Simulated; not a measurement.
# GdSi2Ru2, r2SCAN: a self-consistent calculation at fixed positions

Program: an electronic-structure code (development build), plane waves with its own PAW datasets. The cell is a known structure type with other elements put in, then strained and with its atoms displaced. It was generated, and needn't be a real material.

## Input

Lengths are in Å, energies in eV and positions fractional. Keys for the starting density, mixing and convergence are left out.

```yaml
crystal:
  lattice:
    - [0.051857, 4.132923, 0.010704]
    - [4.167367, 0.051857, -0.038265]
    - [2.155447, 2.079569, -5.207777]
  atoms:
    - { symbol: Gd, position: [0.994677, 0.972213, 0.99896] }
    - { symbol: Si, position: [0.436341, 0.333742, 0.186022] }
    - { symbol: Si, position: [0.637331, 0.598159, 0.769403] }
    - { symbol: Ru, position: [0.711331, 0.25046, 0.466193] }
    - { symbol: Ru, position: [0.297341, 0.733561, 0.482624] }
kpoints:
  mp_grid: { grid: [5, 5, 4], shift: [0.5, 0.0, 0.5] }
magnetization:
  spin_polarized: false
scf:
  occupations: { method: fermi_dirac, width: 0.0903 }
  lower_state_search: standard
hamiltonian:
  pseudopotentials: { kind: paw }
  xc: r2scan
basis:
  ecutwfc: 500
```

## Result

- Free energy: -22400.1493 eV per cell, -4480.0299 eV per atom (its zero depends on the PAW datasets)
- Energy extrapolated to zero smearing: -22400.0594 eV per cell
- Valence electrons: 58
- k-points at the start of the run: 50
- Spin: not polarised

Electrons near each atom are the smooth valence density's integral over a sphere (radii in Å: Gd 1.40, Si 1.40, Ru 1.40). The spheres may overlap, only waves up to 11 Å⁻¹ are summed, and the values aren't ionic charges.

| Atom | Electrons |
|---|---|
| Gd 1 | 15.84 |
| Si 2 | 3.95 |
| Si 3 | 3.70 |
| Ru 4 | 15.22 |
| Ru 5 | 15.19 |

Long-wave Fourier components of the smooth valence density, as its integral over the cell times exp(-iG·r), in electrons:

| h k l | d, Å | Re | Im |
|---|---|---|---|
| 0 0 1 | 5.193 | -10.5 | -4.02 |
| 0 1 1 | 3.891 | 9.30 | 1.11 |
| 1 0 0 | 3.846 | 3.40 | 1.30 |
| 0 1 0 | 3.842 | 8.72 | 1.58 |
| 1 0 1 | 3.832 | 17.0 | 1.78 |
| 1 1 1 | 2.971 | -5.89 | -0.90 |
| 1 -1 0 | 2.898 | -5.89 | -0.94 |
| 0 1 2 | 2.687 | 10.4 | 2.23 |
| 1 0 -1 | 2.661 | 13.5 | -0.63 |
| 1 0 2 | 2.647 | 3.92 | -1.37 |
| 0 1 -1 | 2.639 | 11.7 | 1.42 |
| 0 0 2 | 2.597 | 23.7 | 5.03 |
| 1 1 2 | 2.589 | 24.2 | 7.46 |
| 1 1 0 | 2.569 | 25.1 | 2.23 |

This state isn't known to be the ground state.
